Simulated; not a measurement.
# Ta2O5, r2SCAN: a self-consistent calculation at fixed positions

Program: an electronic-structure code (development build), plane waves with its own PAW datasets. The cell is strained, with displaced atoms. It was generated, and needn't be a real material.

## Input

Lengths are in Å, energies in eV and positions fractional. Keys for the starting density, mixing and convergence are left out.

```yaml
crystal:
  lattice:
    - [2.65138253, 2.31721899, -0.0055843]
    - [2.66562088, -2.33305144, 0.00742138]
    - [1.85838565, 0.00985042, -5.47204125]
  atoms:
    - { symbol: Ta, position: [0.21536572, 0.21772553, 0.72856215] }
    - { symbol: Ta, position: [0.78478061, 0.78523222, 0.26615465] }
    - { symbol: O, position: [0.36332642, 0.02346224, 0.0616539] }
    - { symbol: O, position: [0.97585504, 0.63947499, 0.93989516] }
    - { symbol: O, position: [0.77092863, 0.40740173, 0.68193023] }
    - { symbol: O, position: [0.58073746, 0.23875887, 0.33359677] }
    - { symbol: O, position: [0.21153975, 0.8039416, 0.5018667] }
kpoints:
  mp_grid: { grid: [5, 5, 4], shift: [0.0, 0.5, 0.0] }
magnetization:
  spin_polarized: false
scf:
  occupations: { method: fermi_dirac, width: 0.0113 }
  lower_state_search: "off"
hamiltonian:
  pseudopotentials: { kind: paw }
  xc: r2scan
basis:
  ecutwfc: 500
```

## Result

- Free energy: -22734.0741 eV per cell, -3247.7249 eV per atom (its zero depends on the PAW datasets)
- Energy extrapolated to zero smearing: -22734.0741 eV per cell
- Valence electrons: 56
- k-points at the start of the run: 51
- Spin: not polarised

Electrons near each atom are the smooth valence density's integral over a sphere (radii in Å: Ta 1.40, O 0.95). The spheres may overlap, only waves up to 11 Å⁻¹ are summed, and the values aren't ionic charges.

| Atom | Electrons |
|---|---|
| Ta 1 | 12.12 |
| Ta 2 | 11.86 |
| O 3 | 5.81 |
| O 4 | 5.82 |
| O 5 | 6.06 |
| O 6 | 5.99 |
| O 7 | 5.86 |

Long-wave Fourier components of the smooth valence density, as its integral over the cell times exp(-iG·r), in electrons:

| h k l | d, Å | Re | Im |
|---|---|---|---|
| 0 0 1 | 5.473 | -2.58 | 0.23 |
| 0 1 0 | 3.429 | 2.67 | 0.07 |
| 1 0 0 | 3.403 | 2.31 | -0.53 |
| 0 1 1 | 3.235 | 11.1 | -4.89 |
| 1 0 1 | 3.228 | 11.3 | 6.10 |
| 0 0 2 | 2.736 | -5.63 | -0.08 |
| 0 1 -1 | 2.660 | -6.94 | 7.87 |
| 1 0 -1 | 2.640 | -5.77 | -7.11 |
| 1 1 1 | 2.630 | -1.30 | 0.36 |
| 1 1 0 | 2.518 | -7.90 | -0.25 |
| 1 0 2 | 2.409 | -2.43 | -8.09 |
| 0 1 2 | 2.405 | -0.78 | 7.04 |
| 1 -1 0 | 2.325 | -2.23 | -14.1 |
| 1 1 2 | 2.247 | -3.74 | 0.52 |

This state isn't known to be the ground state.
